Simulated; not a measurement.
# Rb3Ag3P2F, PBE: a self-consistent calculation at fixed positions

Program: an electronic-structure code (development build), plane waves with its own PAW datasets. The cell is a crystal's, with a point defect. It was generated, and needn't be a real material.

## Input

Lengths are in Å, energies in eV and positions fractional. Keys for the starting density, mixing and convergence are left out.

```yaml
crystal:
  lattice:
    - [3.076247, 5.307621, -0.001299]
    - [-3.043074, 5.288468, -0.015495]
    - [-3.037266, 1.744916, 7.222667]
  atoms:
    - { symbol: Rb, position: [0.503333, 0.004228, 0.48457] }
    - { symbol: Ag, position: [0.475772, 0.507585, 0.994593] }
    - { symbol: Ag, position: [0.013799, 0.496971, 0.014654] }
    - { symbol: Ag, position: [0.49144, 0.007642, 0.990333] }
    - { symbol: Rb, position: [0.076995, 0.81286, 0.281277] }
    - { symbol: Rb, position: [0.925402, 0.129014, 0.730773] }
    - { symbol: P, position: [0.767515, 0.49896, 0.255311] }
    - { symbol: P, position: [0.255538, 0.506149, 0.728068] }
    - { symbol: F, position: [0.286509, 0.212436, 0.135497] }
kpoints:
  mp_grid: { grid: [4, 4, 3], shift: [0.0, 0.0, 0.5] }
magnetization:
  spin_polarized: false
scf:
  occupations: { method: fermi_dirac }
  lower_state_search: "off"
hamiltonian:
  pseudopotentials: { kind: paw }
  xc: pbe
total_charge: -1
basis:
  ecutwfc: 420
```

## Result

- Free energy: -34882.0853 eV per cell, -3875.7873 eV per atom (its zero depends on the PAW datasets)
- Energy extrapolated to zero smearing: -34882.0812 eV per cell
- Valence electrons: 102
- k-points at the start of the run: 26
- Spin: not polarised

Electrons near each atom are the smooth valence density's integral over a sphere (radii in Å: Rb 1.40, Ag 1.40, P 1.39, F 0.96). The spheres may overlap, only waves up to 11 Å⁻¹ are summed, and the values aren't ionic charges.

| Atom | Electrons |
|---|---|
| Rb 1 | 7.49 |
| Ag 2 | 18.09 |
| Ag 3 | 19.40 |
| Ag 4 | 18.26 |
| Rb 5 | 7.51 |
| Rb 6 | 7.51 |
| P 7 | 4.45 |
| P 8 | 4.44 |
| F 9 | 7.15 |

Long-wave Fourier components of the smooth valence density, as its integral over the cell times exp(-iG·r), in electrons:

| h k l | d, Å | Re | Im |
|---|---|---|---|
| 0 0 1 | 7.232 | 46.3 | -5.64 |
| 1 0 0 | 5.164 | -12.3 | -10.9 |
| 1 1 0 | 5.151 | -18.2 | 4.98 |
| 0 1 1 | 5.128 | -16.4 | -2.59 |
| 1 0 -1 | 4.767 | -9.05 | -6.50 |
| 0 1 0 | 4.761 | -8.51 | -5.12 |
| 1 1 1 | 4.755 | -16.6 | 9.55 |
| 1 0 1 | 3.800 | -15.3 | -9.04 |
| 1 1 -1 | 3.796 | -14.3 | -5.89 |
| 0 1 2 | 3.775 | -18.0 | 3.13 |
| 0 0 2 | 3.616 | 31.4 | -4.42 |
| 0 1 -1 | 3.363 | -21.0 | -5.73 |
| 1 0 -2 | 3.357 | -21.1 | 0.89 |
| 1 1 2 | 3.352 | -25.4 | 8.02 |

This state isn't known to be the ground state.
